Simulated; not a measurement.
# S, r2SCAN: a self-consistent calculation at fixed positions

Program: an electronic-structure code (development build), plane waves with its own PAW datasets. The system is an isolated atom, molecule or cluster in a periodic box.

## Input

Lengths are in Å, energies in eV and positions fractional. Keys for the starting density, mixing and convergence are left out.

```yaml
crystal:
  lattice:
    - [10.287403, 0.0, 0.0]
    - [0.0, 8.600151, 0.0]
    - [0.0, 0.0, 10.542142]
  atoms:
    - { symbol: S, position: [0.721171, 0.850932, 0.875241] }
kpoints:
  mp_grid: { grid: [1, 1, 1], shift: [0.0, 0.0, 0.0] }
magnetization:
  spin_polarized: false
scf:
  occupations: { method: gaussian, width: 0.167 }
  lower_state_search: "off"
hamiltonian:
  pseudopotentials: { kind: paw }
  xc: r2scan
basis:
  ecutwfc: 500
```

## Result

- Free energy: -901.5826 eV per cell, -901.5826 eV per atom (its zero depends on the PAW datasets)
- Energy extrapolated to zero smearing: -901.4537 eV per cell
- Valence electrons: 6
- k-points at the start of the run: 1
- Spin: not polarised

Electrons near each atom are the smooth valence density's integral over a sphere (radii in Å: S 1.32). The spheres may overlap, only waves up to 11 Å⁻¹ are summed, and the values aren't ionic charges.

| Atom | Electrons |
|---|---|
| S 1 | 4.69 |

Long-wave Fourier components of the smooth valence density, as its integral over the cell times exp(-iG·r), in electrons:

| h k l | d, Å | Re | Im |
|---|---|---|---|
| 0 0 1 | 10.542 | 3.94 | 3.93 |
| 1 0 0 | 10.287 | -1.00 | 5.46 |
| 0 1 0 | 8.600 | 3.18 | 4.32 |
| 1 0 1 | 7.363 | -4.24 | 2.93 |
| 1 0 -1 | 7.363 | 2.92 | 4.24 |
| 0 1 1 | 6.664 | -0.74 | 4.93 |
| 0 1 -1 | 6.664 | 4.93 | 0.76 |
| 1 1 0 | 6.598 | -4.47 | 2.17 |
| 1 -1 0 | 6.598 | 3.40 | 3.61 |
| 1 1 1 | 5.593 | -4.37 | -1.50 |
| 1 1 -1 | 5.593 | -1.51 | 4.36 |
| 1 -1 1 | 5.593 | -0.13 | 4.62 |
| 1 -1 -1 | 5.593 | 4.61 | 0.14 |
| 0 0 2 | 5.271 | 0.01 | 4.47 |

This state isn't known to be the ground state.
